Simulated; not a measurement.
# Si6N8, PBE: a self-consistent calculation at fixed positions

Program: an electronic-structure code (development build), plane waves with its own PAW datasets. The cell is strained, with displaced atoms. It was generated, and needn't be a real material.

## Input

Lengths are in Å, energies in eV and positions fractional. Keys for the starting density, mixing and convergence are left out.

```yaml
crystal:
  lattice:
    - [3.924173, 6.804411, 0.013619]
    - [-3.864816, 6.770141, -0.004989]
    - [0.007112, 0.001904, 2.964686]
  atoms:
    - { symbol: Si, position: [0.764252, 0.404994, 0.231022] }
    - { symbol: Si, position: [0.600731, 0.165629, 0.748766] }
    - { symbol: Si, position: [0.826461, 0.768268, 0.251384] }
    - { symbol: Si, position: [0.227759, 0.594574, 0.734894] }
    - { symbol: Si, position: [0.412529, 0.823709, 0.263349] }
    - { symbol: Si, position: [0.177289, 0.228485, 0.750405] }
    - { symbol: "N", position: [0.036277, 0.298273, 0.226361] }
    - { symbol: "N", position: [0.697183, 0.330145, 0.774358] }
    - { symbol: "N", position: [0.67629, 0.025869, 0.237825] }
    - { symbol: "N", position: [0.964733, 0.696461, 0.738884] }
    - { symbol: "N", position: [0.288101, 0.680313, 0.240333] }
    - { symbol: "N", position: [0.328714, 0.971104, 0.755123] }
    - { symbol: "N", position: [0.662999, 0.676681, 0.254433] }
    - { symbol: "N", position: [0.335213, 0.337905, 0.762964] }
kpoints:
  mp_grid: { grid: [3, 3, 6], shift: [0.0, 0.5, 0.5] }
magnetization:
  spin_polarized: false
scf:
  occupations: { method: fermi_dirac }
  lower_state_search: "off"
hamiltonian:
  pseudopotentials: { kind: paw }
  xc: pbe
basis:
  ecutwfc: 420
```

## Result

- Free energy: -6900.8628 eV per cell, -492.9188 eV per atom (its zero depends on the PAW datasets)
- Energy extrapolated to zero smearing: -6900.8628 eV per cell
- Valence electrons: 64
- k-points at the start of the run: 27
- Spin: not polarised

Electrons near each atom are the smooth valence density's integral over a sphere (radii in Å: Si 1.40, N 1.02). The spheres may overlap, only waves up to 11 Å⁻¹ are summed, and the values aren't ionic charges.

| Atom | Electrons |
|---|---|
| Si 1 | 4.95 |
| Si 2 | 5.15 |
| Si 3 | 5.46 |
| Si 4 | 5.20 |
| Si 5 | 5.25 |
| Si 6 | 5.27 |
| N 7 | 5.21 |
| N 8 | 5.26 |
| N 9 | 5.30 |
| N 10 | 5.26 |
| N 11 | 5.20 |
| N 12 | 5.26 |
| N 13 | 5.27 |
| N 14 | 5.21 |

Long-wave Fourier components of the smooth valence density, as its integral over the cell times exp(-iG·r), in electrons:

| h k l | d, Å | Re | Im |
|---|---|---|---|
| 1 1 0 | 6.787 | -4.79 | 0.33 |
| 1 0 0 | 6.781 | -4.20 | 0.01 |
| 0 1 0 | 6.730 | -3.85 | 0.50 |
| 2 1 0 | 3.927 | -5.96 | 0.00 |
| 1 2 0 | 3.898 | -5.17 | -0.84 |
| 1 -1 0 | 3.894 | -5.30 | 0.20 |
| 2 2 0 | 3.393 | -9.45 | 0.47 |
| 2 0 0 | 3.391 | -10.5 | -0.70 |
| 0 2 0 | 3.365 | -10.3 | 0.50 |
| 0 0 1 | 2.965 | 1.58 | 0.00 |
| 1 0 1 | 2.721 | 5.35 | -0.08 |
| 1 1 1 | 2.718 | -5.10 | -0.25 |
| 0 1 -1 | 2.717 | -6.15 | -0.95 |
| 1 1 -1 | 2.716 | 5.93 | -0.38 |

This state isn't known to be the ground state.
